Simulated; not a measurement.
# Mn2Sr2Fe2, a composed functional: a self-consistent calculation at fixed positions

Program: an electronic-structure code (development build), plane waves with its own PAW datasets. The cell is a known structure type with other elements put in, at an estimated volume. It was generated, and needn't be a real material.

## Input

Lengths are in Å, energies in eV and positions fractional. Keys for the starting density, mixing and convergence are left out.

```yaml
crystal:
  lattice:
    - [4.30375613, 0.0, 0.0]
    - [0.0, 4.30375613, 0.0]
    - [0.0, 0.0, 7.16367188]
  atoms:
    - { symbol: Mn, position: [0.75, 0.25, 0.5] }
    - { symbol: Mn, position: [0.25, 0.75, 0.5] }
    - { symbol: Sr, position: [0.25, 0.25, 0.1702] }
    - { symbol: Sr, position: [0.75, 0.75, 0.8298] }
    - { symbol: Fe, position: [0.25, 0.25, 0.7145] }
    - { symbol: Fe, position: [0.75, 0.75, 0.2855] }
kpoints:
  mp_grid: { grid: [4, 4, 3], shift: [0.0, 0.0, 0.5] }
magnetization:
  spin_polarized: false
scf:
  occupations: { method: fermi_dirac }
  lower_state_search: "off"
hamiltonian:
  pseudopotentials: { kind: paw }
  xc:
    exchange: { pbe: { weight: 1.0, kappa: 0.562, mu: 0.2784 } }
    correlation: pbesol
basis:
  ecutwfc: 420
```

## Result

- Free energy: -23984.1678 eV per cell, -3997.3613 eV per atom (its zero depends on the PAW datasets)
- Energy extrapolated to zero smearing: -23983.8260 eV per cell
- Valence electrons: 82
- k-points at the start of the run: 12
- Spin: not polarised

Electrons near each atom are the smooth valence density's integral over a sphere (radii in Å: Mn 1.40, Sr 1.40, Fe 1.40). The spheres may overlap, only waves up to 11 Å⁻¹ are summed, and the values aren't ionic charges.

| Atom | Electrons |
|---|---|
| Mn 1 | 14.25 |
| Mn 2 | 14.25 |
| Sr 3 | 8.13 |
| Sr 4 | 8.13 |
| Fe 5 | 15.45 |
| Fe 6 | 15.45 |

Long-wave Fourier components of the smooth valence density, as its integral over the cell times exp(-iG·r), in electrons:

| h k l | d, Å | Re | Im |
|---|---|---|---|
| 0 0 1 | 7.164 | -26.5 | 0.00 |
| 0 1 1 | 3.689 | 14.7 | 0.00 |
| 0 1 -1 | 3.689 | -14.7 | 0.00 |
| 1 0 1 | 3.689 | 14.7 | 0.00 |
| 1 0 -1 | 3.689 | -14.7 | 0.00 |
| 0 0 2 | 3.582 | -5.87 | 0.00 |
| 1 1 0 | 3.043 | -11.5 | 0.00 |
| 1 -1 0 | 3.043 | 11.5 | 0.00 |
| 1 1 1 | 2.801 | -19.1 | 0.00 |
| 1 1 -1 | 2.801 | -19.1 | 0.00 |
| 1 -1 1 | 2.801 | 19.1 | 0.00 |
| 1 -1 -1 | 2.801 | 19.1 | 0.00 |
| 0 1 2 | 2.753 | -16.4 | 0.00 |
| 0 1 -2 | 2.753 | 16.4 | 0.00 |

This state isn't known to be the ground state.
